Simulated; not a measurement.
# Ni2P4, PBE with spin-orbit coupling: a self-consistent calculation at fixed positions

Program: an electronic-structure code (development build), plane waves with its own PAW datasets. The cell is a crystal's, with a point defect. It was generated, and needn't be a real material.

## Input

Lengths are in Å, energies in eV and positions fractional. Keys for the starting density, mixing and convergence are left out.

```yaml
crystal:
  lattice:
    - [5.066485, 0.035431, 0.016047]
    - [0.039954, 5.69011, -0.04242]
    - [0.00866, -0.0203, 2.745736]
  atoms:
    - { symbol: Ni, position: [0.003428, 0.977214, 0.99168], spin: 2, spin_axis: [0.00315, -0.00739, 0.99997] }
    - { symbol: P, position: [0.507242, 0.502699, 0.466447] }
    - { symbol: P, position: [0.242158, 0.364816, 0.971005] }
    - { symbol: Ni, position: [0.801031, 0.631152, 0.898402], spin: 2, spin_axis: [0.00315, -0.00739, 0.99997] }
    - { symbol: P, position: [0.68683, 0.17437, 0.345153] }
    - { symbol: P, position: [0.308774, 0.844542, 0.535666] }
kpoints:
  mp_grid: { grid: [4, 3, 7], shift: [0.0, 0.5, 0.5] }
magnetization:
  noncollinear: true
  spin_orbit: true
scf:
  occupations: { method: fermi_dirac }
hamiltonian:
  pseudopotentials: { kind: paw_fr }
  xc: pbe
basis:
  ecutwfc: 420
```

## Result

- Free energy: -14699.9577 eV per cell, -2449.9930 eV per atom (its zero depends on the PAW datasets)
- Energy extrapolated to zero smearing: -14699.9080 eV per cell
- Valence electrons: 56
- k-points at the start of the run: 84
- Spin: spinor wavefunctions, with every site's spin moment under 0.01 μB

Electrons near each atom are the smooth valence density's integral over a sphere (radii in Å: Ni 1.38, P 1.39). The spheres may overlap, only waves up to 11 Å⁻¹ are summed, and the values aren't ionic charges.

| Atom | Electrons |
|---|---|
| Ni 1 | 18.25 |
| P 2 | 6.16 |
| P 3 | 5.07 |
| Ni 4 | 17.96 |
| P 5 | 4.81 |
| P 6 | 4.86 |

Long-wave Fourier components of the smooth valence density, as its integral over the cell times exp(-iG·r), in electrons:

| h k l | d, Å | Re | Im |
|---|---|---|---|
| 0 1 0 | 5.689 | 2.69 | 11.5 |
| 1 0 0 | 5.066 | 15.3 | 11.6 |
| 1 1 0 | 3.810 | 4.95 | -3.02 |
| 1 -1 0 | 3.757 | 21.3 | -14.2 |
| 0 2 0 | 2.845 | 11.7 | -7.79 |
| 0 0 1 | 2.745 | 21.3 | 7.55 |
| 2 0 0 | 2.533 | 0.90 | 6.64 |
| 1 2 0 | 2.495 | 25.2 | -1.55 |
| 0 1 -1 | 2.487 | 11.2 | 12.4 |
| 1 -2 0 | 2.466 | -3.52 | -0.86 |
| 0 1 1 | 2.458 | -1.24 | 3.35 |
| 1 0 1 | 2.420 | 10.9 | 11.6 |
| 1 0 -1 | 2.407 | 22.3 | 5.00 |
| 2 1 0 | 2.326 | 11.2 | -9.86 |

This state isn't known to be the ground state.
